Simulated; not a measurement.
# Ag3Ca3P3, r2SCAN0: a self-consistent calculation at fixed positions

Program: an electronic-structure code (development build), plane waves with its own PAW datasets. The cell is a known structure type with other elements put in, then strained and with its atoms displaced. It was generated, and needn't be a real material.

## Input

Lengths are in Å, energies in eV and positions fractional. Keys for the starting density, mixing and convergence are left out.

```yaml
crystal:
  lattice:
    - [6.995886, -0.025281, -0.045758]
    - [-3.519837, 5.902462, -0.034281]
    - [-0.027122, -0.039121, 4.11408]
  atoms:
    - { symbol: Ag, position: [0.234529, 0.017123, 0.026879] }
    - { symbol: Ag, position: [0.752661, 0.749793, 0.990017] }
    - { symbol: Ag, position: [0.004364, 0.23038, 0.997981] }
    - { symbol: Ca, position: [0.602913, 0.004533, 0.564267] }
    - { symbol: Ca, position: [0.41389, 0.402201, 0.476463] }
    - { symbol: Ca, position: [0.981482, 0.580725, 0.447114] }
    - { symbol: P, position: [0.309492, 0.659568, 0.026325] }
    - { symbol: P, position: [0.679089, 0.332173, 0.935707] }
    - { symbol: P, position: [0.00353, 0.006534, 0.502131] }
kpoints:
  mp_grid: { grid: [2, 2, 3], shift: [0, 0, 0] }
magnetization:
  spin_polarized: false
scf:
  occupations: { method: fermi_dirac }
hamiltonian:
  pseudopotentials: { kind: paw }
  xc: r2scan0
basis:
  ecutwfc: 500
```

## Result

The hybrid ran on the mesh above. Its free energy and density were then corrected to a 3×3×5 mesh, by adding the change that an r2SCAN run showed between the two meshes.

- Free energy: -30558.1120 eV per cell, -3395.3458 eV per atom (its zero depends on the PAW datasets)
- Valence electrons: 102
- k-points at the start of the run: 8
- Spin: not polarised

Electrons near each atom are the smooth valence density's integral over a sphere (radii in Å: Ag 1.40, Ca 1.40, P 1.39). The spheres may overlap, only waves up to 11 Å⁻¹ are summed, and the values aren't ionic charges.

| Atom | Electrons |
|---|---|
| Ag 1 | 18.24 |
| Ag 2 | 18.20 |
| Ag 3 | 18.31 |
| Ca 4 | 8.58 |
| Ca 5 | 8.52 |
| Ca 6 | 8.57 |
| P 7 | 4.57 |
| P 8 | 4.69 |
| P 9 | 4.77 |

Long-wave Fourier components of the smooth valence density, as the integral over the cell of the density times exp(-iG·r), in electrons:

| h k l | d, Å | Re | Im |
|---|---|---|---|
| 1 -1 0 | 6.034 | 17.1 | -0.74 |
| 1 0 0 | 5.995 | 14.2 | 1.07 |
| 0 1 0 | 5.889 | 13.0 | -2.91 |
| 0 0 1 | 4.113 | 27.9 | -1.22 |
| 2 -1 0 | 3.498 | -11.4 | 10.6 |
| 1 -2 0 | 3.435 | -9.41 | -10.1 |
| 1 0 -1 | 3.426 | 21.2 | 2.22 |
| 1 1 0 | 3.413 | -13.6 | -15.2 |
| 0 1 -1 | 3.403 | 14.1 | -2.83 |
| 1 -1 -1 | 3.401 | 20.8 | 1.81 |
| 1 -1 1 | 3.396 | 12.9 | -0.44 |
| 1 0 1 | 3.359 | 8.97 | -4.64 |
| 0 1 1 | 3.342 | 15.5 | 2.04 |
| 2 -2 0 | 3.017 | -1.36 | -2.49 |

This state isn't known to be the ground state.
